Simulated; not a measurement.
# O4C4H2Li2, a composed functional: a self-consistent calculation at fixed positions

Program: an electronic-structure code (development build), plane waves with its own PAW datasets. The cell is strained, with displaced atoms. It was generated, and needn't be a real material.

## Input

Lengths are in Å, energies in eV and positions fractional. Keys for the starting density, mixing and convergence are left out.

```yaml
crystal:
  lattice:
    - [3.447922, -0.007668, 0.033266]
    - [0.988045, 5.072354, -0.04159]
    - [0.523781, 1.659547, 7.226707]
  atoms:
    - { symbol: O, position: [0.880303, 0.822304, 0.727482] }
    - { symbol: O, position: [0.109996, 0.18995, 0.279736] }
    - { symbol: O, position: [0.592647, 0.272742, 0.63631] }
    - { symbol: O, position: [0.378838, 0.735774, 0.358782] }
    - { symbol: C, position: [0.817571, 0.065144, 0.751406] }
    - { symbol: C, position: [0.196286, 0.938125, 0.244041] }
    - { symbol: C, position: [0.925696, 0.099703, 0.935572] }
    - { symbol: C, position: [0.087815, 0.882915, 0.065934] }
    - { symbol: H, position: [0.859562, 0.319561, 0.95142] }
    - { symbol: H, position: [0.138014, 0.683336, 0.058618] }
    - { symbol: Li, position: [0.454732, 0.677606, 0.624069] }
    - { symbol: Li, position: [0.550364, 0.324972, 0.376228] }
kpoints:
  mp_grid: { grid: [5, 4, 3], shift: [0.5, 0.0, 0.0] }
magnetization:
  spin_polarized: false
scf:
  occupations: { method: fermi_dirac }
  lower_state_search: "off"
hamiltonian:
  pseudopotentials: { kind: paw }
  xc: { exchange: { b88: 0.86, rpbe: 0.14 }, correlation: pbe }
basis:
  ecutwfc: 420
```

## Result

- Free energy: -3725.9066 eV per cell, -310.4922 eV per atom (its zero depends on the PAW datasets)
- Energy extrapolated to zero smearing: -3725.9066 eV per cell
- Valence electrons: 48
- k-points at the start of the run: 31
- Spin: not polarised

Electrons near each atom are the smooth valence density's integral over a sphere (radii in Å: O 0.95, C 1.06, H 0.66, Li 1.40). The spheres may overlap, only waves up to 11 Å⁻¹ are summed, and the values aren't ionic charges.

| Atom | Electrons |
|---|---|
| O 1 | 5.94 |
| O 2 | 5.84 |
| O 3 | 5.83 |
| O 4 | 5.93 |
| C 5 | 5.14 |
| C 6 | 5.15 |
| C 7 | 4.50 |
| C 8 | 4.63 |
| H 9 | 0.80 |
| H 10 | 0.95 |
| Li 11 | 3.15 |
| Li 12 | 3.30 |

Long-wave Fourier components of the smooth valence density, as its integral over the cell times exp(-iG·r), in electrons:

| h k l | d, Å | Re | Im |
|---|---|---|---|
| 0 0 1 | 7.238 | -4.55 | -0.17 |
| 0 1 0 | 4.957 | 11.1 | 0.04 |
| 0 1 1 | 4.572 | 5.50 | 0.87 |
| 0 1 -1 | 3.734 | 5.26 | 0.34 |
| 0 0 2 | 3.619 | -11.0 | 0.11 |
| 1 0 0 | 3.384 | 3.19 | -0.68 |
| 0 1 2 | 3.276 | -4.99 | 0.15 |
| 1 0 1 | 3.111 | -3.98 | -0.15 |
| 1 1 0 | 3.056 | 14.5 | 0.27 |
| 1 0 -1 | 3.021 | 25.2 | 0.51 |
| 1 1 1 | 3.001 | -14.3 | -0.34 |
| 0 1 -2 | 2.664 | -4.46 | -0.39 |
| 1 1 -1 | 2.661 | 11.5 | 0.17 |
| 1 -1 0 | 2.590 | 3.98 | -0.17 |

This state isn't known to be the ground state.
